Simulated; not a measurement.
# Ru2La2Rb2S6, r2SCAN: a self-consistent calculation at fixed positions

Program: an electronic-structure code (development build), plane waves with its own PAW datasets. The cell is a known structure type with other elements put in, at an estimated volume. It was generated, and needn't be a real material.

## Input

Lengths are in Å, energies in eV and positions fractional. Keys for the starting density, mixing and convergence are left out.

```yaml
crystal:
  lattice:
    - [4.12996207, 0.0, 0.0]
    - [2.06498104, -7.32170557, 0.0]
    - [0.0, 0.0, -10.58781367]
  atoms:
    - { symbol: Ru, position: [0.45505, 0.0899, 0.25] }
    - { symbol: Ru, position: [0.54495, 0.9101, 0.75] }
    - { symbol: La, position: [0.0, 0.0, 0.5] }
    - { symbol: La, position: [0.0, 0.0, 0.0] }
    - { symbol: Rb, position: [0.74088, 0.51824, 0.25] }
    - { symbol: Rb, position: [0.25912, 0.48176, 0.75] }
    - { symbol: S, position: [0.0605, 0.879, 0.25] }
    - { symbol: S, position: [0.9395, 0.121, 0.75] }
    - { symbol: S, position: [0.3762, 0.2476, 0.4609] }
    - { symbol: S, position: [0.6238, 0.7524, 0.9609] }
    - { symbol: S, position: [0.6238, 0.7524, 0.5391] }
    - { symbol: S, position: [0.3762, 0.2476, 0.0391] }
kpoints:
  mp_grid: { grid: [5, 3, 2], shift: [0.0, 0.0, 0.0] }
magnetization:
  spin_polarized: false
scf:
  occupations: { method: fermi_dirac }
  lower_state_search: "off"
hamiltonian:
  pseudopotentials: { kind: paw }
  xc: r2scan
basis:
  ecutwfc: 500
```

## Result

- Free energy: -36315.5101 eV per cell, -3026.2925 eV per atom (its zero depends on the PAW datasets)
- Energy extrapolated to zero smearing: -36315.3745 eV per cell
- Valence electrons: 108
- k-points at the start of the run: 16
- Spin: not polarised

Electrons near each atom are the smooth valence density's integral over a sphere (radii in Å: Ru 1.40, La 1.40, Rb 1.40, S 1.32). The spheres may overlap, only waves up to 11 Å⁻¹ are summed, and the values aren't ionic charges.

| Atom | Electrons |
|---|---|
| Ru 1 | 14.83 |
| Ru 2 | 14.83 |
| La 3 | 8.31 |
| La 4 | 8.31 |
| Rb 5 | 7.45 |
| Rb 6 | 7.45 |
| S 7 | 5.35 |
| S 8 | 5.35 |
| S 9 | 5.35 |
| S 10 | 5.35 |
| S 11 | 5.35 |
| S 12 | 5.35 |

Long-wave Fourier components of the smooth valence density, as its integral over the cell times exp(-iG·r), in electrons:

| h k l | d, Å | Re | Im |
|---|---|---|---|
| 0 1 0 | 7.322 | 35.3 | 0.00 |
| 0 1 1 | 6.022 | -11.3 | 0.00 |
| 0 1 -1 | 6.022 | 11.3 | 0.00 |
| 0 0 2 | 5.294 | -17.4 | 0.00 |
| 0 1 2 | 4.290 | -1.99 | 0.00 |
| 0 1 -2 | 4.290 | -1.99 | 0.00 |
| 1 0 0 | 3.975 | -15.4 | 0.00 |
| 1 1 0 | 3.975 | -15.4 | 0.00 |
| 1 0 1 | 3.721 | -0.92 | 0.00 |
| 1 0 -1 | 3.721 | 0.92 | 0.00 |
| 1 1 1 | 3.721 | 0.92 | 0.00 |
| 1 1 -1 | 3.721 | -0.92 | 0.00 |
| 0 2 0 | 3.661 | 16.7 | 0.00 |
| 0 2 1 | 3.460 | -15.1 | 0.00 |

This state isn't known to be the ground state.
